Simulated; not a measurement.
# Er2P2O8, PBE: a self-consistent calculation at fixed positions

Program: an electronic-structure code (development build), plane waves with its own PAW datasets. The cell is strained, with displaced atoms. It was generated, and needn't be a real material.

## Input

Lengths are in Å, energies in eV and positions fractional. Keys for the starting density, mixing and convergence are left out.

```yaml
crystal:
  lattice:
    - [-3.511074, 3.458441, 2.906387]
    - [3.518352, -3.38952, 2.835966]
    - [3.351149, 3.229595, -2.827651]
  atoms:
    - { symbol: Er, position: [0.863075, 0.143084, 0.770609] }
    - { symbol: Er, position: [0.13056, 0.859379, 0.25861] }
    - { symbol: P, position: [0.638992, 0.378421, 0.267671] }
    - { symbol: P, position: [0.37743, 0.608755, 0.743758] }
    - { symbol: O, position: [0.290581, 0.234991, 0.085217] }
    - { symbol: O, position: [0.211967, 0.642589, 0.905187] }
    - { symbol: O, position: [0.637792, 0.218233, 0.438826] }
    - { symbol: O, position: [0.24988, 0.297951, 0.573999] }
    - { symbol: O, position: [0.727319, 0.78762, 0.904657] }
    - { symbol: O, position: [0.809935, 0.732337, 0.424755] }
    - { symbol: O, position: [0.394584, 0.790612, 0.56989] }
    - { symbol: O, position: [0.782304, 0.357317, 0.052483] }
kpoints:
  mp_grid: { grid: [4, 4, 4], shift: [0.0, 0.5, 0.5] }
magnetization:
  spin_polarized: false
scf:
  occupations: { method: fermi_dirac }
  lower_state_search: "off"
hamiltonian:
  pseudopotentials: { kind: paw }
  xc: pbe
basis:
  ecutwfc: 420
```

## Result

- Free energy: -30233.3371 eV per cell, -2519.4448 eV per atom (its zero depends on the PAW datasets)
- Energy extrapolated to zero smearing: -30232.7095 eV per cell
- Valence electrons: 102
- k-points at the start of the run: 32
- Spin: not polarised

Electrons near each atom are the smooth valence density's integral over a sphere (radii in Å: Er 1.40, P 1.39, O 0.95). The spheres may overlap, only waves up to 11 Å⁻¹ are summed, and the values aren't ionic charges.

| Atom | Electrons |
|---|---|
| Er 1 | 20.43 |
| Er 2 | 20.24 |
| P 3 | 9.52 |
| P 4 | 10.53 |
| O 5 | 5.87 |
| O 6 | 5.97 |
| O 7 | 6.07 |
| O 8 | 6.03 |
| O 9 | 5.95 |
| O 10 | 5.89 |
| O 11 | 6.02 |
| O 12 | 5.92 |

Long-wave Fourier components of the smooth valence density, as its integral over the cell times exp(-iG·r), in electrons:

| h k l | d, Å | Re | Im |
|---|---|---|---|
| 1 -1 0 | 4.905 | -4.24 | -0.43 |
| 0 0 1 | 4.678 | 0.08 | 1.75 |
| 0 1 0 | 4.411 | 13.2 | -0.28 |
| 1 0 0 | 4.407 | 14.1 | 1.15 |
| 1 0 -1 | 4.396 | 22.0 | 3.97 |
| 0 1 -1 | 4.304 | -18.1 | -2.09 |
| 1 -1 -1 | 3.432 | 41.3 | 4.13 |
| 1 -1 1 | 3.341 | -42.3 | 1.56 |
| 1 1 -1 | 2.871 | 0.56 | -1.26 |
| 2 -1 -1 | 2.746 | 3.20 | 4.76 |
| 1 -2 0 | 2.727 | -12.0 | -0.70 |
| 2 -1 0 | 2.724 | -11.0 | -3.85 |
| 1 -2 1 | 2.679 | -4.64 | 2.57 |
| 0 1 1 | 2.671 | 9.44 | -3.21 |

This state isn't known to be the ground state.
